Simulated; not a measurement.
# LuCl, PBE: a self-consistent calculation at fixed positions

Program: an electronic-structure code (development build), plane waves with its own PAW datasets. The system is an isolated atom, molecule or cluster in a periodic box.

## Input

Lengths are in Å, energies in eV and positions fractional. Keys for the starting density, mixing and convergence are left out.

```yaml
crystal:
  lattice:
    - [10.248365, 0.0, 0.0]
    - [0.0, 12.956948, 0.0]
    - [0.0, 0.0, 10.381365]
  atoms:
    - { symbol: Lu, position: [0.462673162, 0.389483864, 0.452491322], spin: 1.0 }
    - { symbol: Cl, position: [0.537326838, 0.610516136, 0.547508678] }
kpoints:
  mp_grid: { grid: [1, 1, 1], shift: [0.0, 0.0, 0.0] }
magnetization:
  spin_polarized: true
scf:
  occupations: { method: fermi_dirac }
hamiltonian:
  pseudopotentials: { kind: paw }
  xc: pbe
basis:
  ecutwfc: 420
total_charge: 1
```

## Result

- Free energy: -15804.9461 eV per cell, -7902.4731 eV per atom (its zero depends on the PAW datasets)
- Energy extrapolated to zero smearing: -15804.9281 eV per cell
- Valence electrons: 31
- k-points at the start of the run: 1
- Spin: collinear
- Total spin moment of the cell: about 1.0 μB

Electrons near each atom are the smooth valence density's integral over a sphere (radii in Å: Lu 1.40, Cl 1.28). The spheres may overlap, only waves up to 11 Å⁻¹ are summed, and the values aren't ionic charges. The spin moments are the program's own, from other spheres that don't overlap.

| Atom | Electrons | Spin moment, μB |
|---|---|---|
| Lu 1 | 22.37 | 0.30 |
| Cl 2 | 5.97 | 0.12 |

Long-wave Fourier components of the smooth valence density, as its integral over the cell times exp(-iG·r), in electrons:

| h k l | d, Å | Re | Im |
|---|---|---|---|
| 0 1 0 | 12.957 | -23.3 | -10.4 |
| 0 0 1 | 10.381 | -28.5 | -4.74 |
| 1 0 0 | 10.248 | -28.9 | -3.75 |
| 0 1 1 | 8.102 | 16.0 | 13.3 |
| 0 1 -1 | 8.102 | 26.8 | 6.16 |
| 1 1 0 | 8.038 | 17.5 | 12.7 |
| 1 -1 0 | 8.038 | 26.0 | -7.08 |
| 1 0 1 | 7.293 | 24.7 | 8.05 |
| 1 0 -1 | 7.293 | 28.5 | -1.01 |
| 0 2 0 | 6.479 | 5.33 | 15.4 |
| 1 1 1 | 6.356 | -9.61 | -14.7 |
| 1 1 -1 | 6.356 | -22.6 | -9.25 |
| 1 -1 1 | 6.356 | -27.6 | 2.53 |
| 1 -1 -1 | 6.356 | -20.4 | 10.8 |

This state isn't known to be the ground state.
